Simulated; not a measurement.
# Ce2Zn2Cs2Se6, PBE: a self-consistent calculation at fixed positions

Program: an electronic-structure code (development build), plane waves with its own PAW datasets. The cell is a known structure type with other elements put in, then strained and with its atoms displaced. It was generated, and needn't be a real material.

## Input

Lengths are in Å, energies in eV and positions fractional. Keys for the starting density, mixing and convergence are left out.

```yaml
crystal:
  lattice:
    - [4.409991, 0.178473, 0.060751]
    - [1.884563, -8.016464, 0.029296]
    - [-0.158145, -0.001565, -11.49919]
  atoms:
    - { symbol: Ce, position: [0.006221, 0.999397, 0.97959] }
    - { symbol: Ce, position: [0.017551, 0.982772, 0.488696] }
    - { symbol: Zn, position: [0.515427, 0.076261, 0.774606] }
    - { symbol: Zn, position: [0.549127, 0.913948, 0.246026] }
    - { symbol: Cs, position: [0.710993, 0.527988, 0.756085] }
    - { symbol: Cs, position: [0.330951, 0.476821, 0.22101] }
    - { symbol: Se, position: [0.090872, 0.860424, 0.72683] }
    - { symbol: Se, position: [0.962299, 0.116413, 0.247167] }
    - { symbol: Se, position: [0.408056, 0.250158, 0.943709] }
    - { symbol: Se, position: [0.659325, 0.750099, 0.454558] }
    - { symbol: Se, position: [0.622626, 0.767349, 0.05121] }
    - { symbol: Se, position: [0.364886, 0.206415, 0.547965] }
kpoints:
  mp_grid: { grid: [4, 3, 2], shift: [0.0, 0.5, 0.5] }
magnetization:
  spin_polarized: false
scf:
  occupations: { method: fermi_dirac }
  lower_state_search: "off"
hamiltonian:
  pseudopotentials: { kind: paw }
  xc: pbe
basis:
  ecutwfc: 420
```

## Result

- Free energy: -63959.9883 eV per cell, -5329.9990 eV per atom (its zero depends on the PAW datasets)
- Energy extrapolated to zero smearing: -63959.6872 eV per cell
- Valence electrons: 162
- k-points at the start of the run: 12
- Spin: not polarised

Electrons near each atom are the smooth valence density's integral over a sphere (radii in Å: Ce 1.40, Zn 1.40, Cs 1.40, Se 1.40). The spheres may overlap, only waves up to 11 Å⁻¹ are summed, and the values aren't ionic charges.

| Atom | Electrons |
|---|---|
| Ce 1 | 9.27 |
| Ce 2 | 9.35 |
| Zn 3 | 11.04 |
| Zn 4 | 11.01 |
| Cs 5 | 6.69 |
| Cs 6 | 6.68 |
| Se 7 | 14.97 |
| Se 8 | 14.98 |
| Se 9 | 15.05 |
| Se 10 | 15.01 |
| Se 11 | 15.04 |
| Se 12 | 15.01 |

Long-wave Fourier components of the smooth valence density, as its integral over the cell times exp(-iG·r), in electrons:

| h k l | d, Å | Re | Im |
|---|---|---|---|
| 0 0 1 | 11.496 | 1.33 | 1.19 |
| 0 1 0 | 8.086 | 51.9 | 3.96 |
| 0 1 -1 | 6.618 | -8.80 | -3.77 |
| 0 1 1 | 6.609 | 2.33 | -4.31 |
| 0 0 2 | 5.748 | 2.58 | 0.14 |
| 0 1 -2 | 4.688 | -11.8 | -0.97 |
| 0 1 2 | 4.682 | 0.15 | 1.08 |
| 1 0 0 | 4.333 | -21.0 | 2.54 |
| 1 1 0 | 4.161 | -17.6 | 1.49 |
| 1 0 -1 | 4.090 | -22.0 | 3.94 |
| 0 2 0 | 4.043 | -17.7 | -2.13 |
| 1 0 1 | 4.019 | 6.78 | 0.01 |
| 1 1 -1 | 3.946 | 20.7 | 2.52 |
| 1 1 1 | 3.880 | -15.4 | 5.63 |

This state isn't known to be the ground state.
